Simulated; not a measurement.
# Pb2Au, a composed functional: a self-consistent calculation at fixed positions

Program: an electronic-structure code (development build), plane waves with its own PAW datasets. The cell is a known structure type with other elements put in, then strained and with its atoms displaced. It was generated, and needn't be a real material.

## Input

Lengths are in Å, energies in eV and positions fractional. Keys for the starting density, mixing and convergence are left out.

```yaml
crystal:
  lattice:
    - [-0.033279, 3.434891, 3.454357]
    - [3.401977, -0.014557, 3.435635]
    - [3.392431, 3.406622, -0.00501]
  atoms:
    - { symbol: Pb, position: [0.929795, 0.940752, 0.949629] }
    - { symbol: Pb, position: [0.575336, 0.528254, 0.405779] }
    - { symbol: Au, position: [0.235946, 0.362608, 0.267922] }
kpoints:
  mp_grid: { grid: [5, 5, 5], shift: [0.5, 0.5, 0.0] }
magnetization:
  spin_polarized: false
scf:
  occupations: { method: fermi_dirac, width: 0.0309 }
  lower_state_search: "off"
hamiltonian:
  pseudopotentials: { kind: paw }
  xc: { exchange: rpw86, correlation: pbe }
basis:
  ecutwfc: 420
```

## Result

- Free energy: -37207.7038 eV per cell, -12402.5679 eV per atom (its zero depends on the PAW datasets)
- Energy extrapolated to zero smearing: -37207.7020 eV per cell
- Valence electrons: 47
- k-points at the start of the run: 63
- Spin: not polarised

Electrons near each atom are the smooth valence density's integral over a sphere (radii in Å: Pb 1.40, Au 1.40). The spheres may overlap, only waves up to 11 Å⁻¹ are summed, and the values aren't ionic charges.

| Atom | Electrons |
|---|---|
| Pb 1 | 12.24 |
| Pb 2 | 12.22 |
| Au 3 | 18.07 |

Long-wave Fourier components of the smooth valence density, as its integral over the cell times exp(-iG·r), in electrons:

| h k l | d, Å | Re | Im |
|---|---|---|---|
| 1 0 0 | 3.991 | 1.39 | -5.87 |
| 0 1 0 | 3.962 | -9.76 | -5.72 |
| 0 0 1 | 3.947 | -0.46 | -16.4 |
| 1 1 1 | 3.940 | 4.11 | 19.6 |
| 1 1 0 | 3.447 | 1.99 | 8.62 |
| 1 0 1 | 3.428 | 1.55 | 7.13 |
| 0 1 1 | 3.414 | 5.42 | 18.2 |
| 2 1 1 | 2.436 | 12.5 | -2.76 |
| 1 -1 0 | 2.434 | 17.8 | 5.45 |
| 1 0 -1 | 2.434 | 17.7 | -2.45 |
| 0 1 -1 | 2.426 | 17.6 | -8.96 |
| 1 2 1 | 2.417 | 7.12 | -4.84 |
| 1 1 2 | 2.404 | 11.7 | 1.69 |
| 2 1 0 | 2.084 | 3.26 | 14.9 |

This state isn't known to be the ground state.
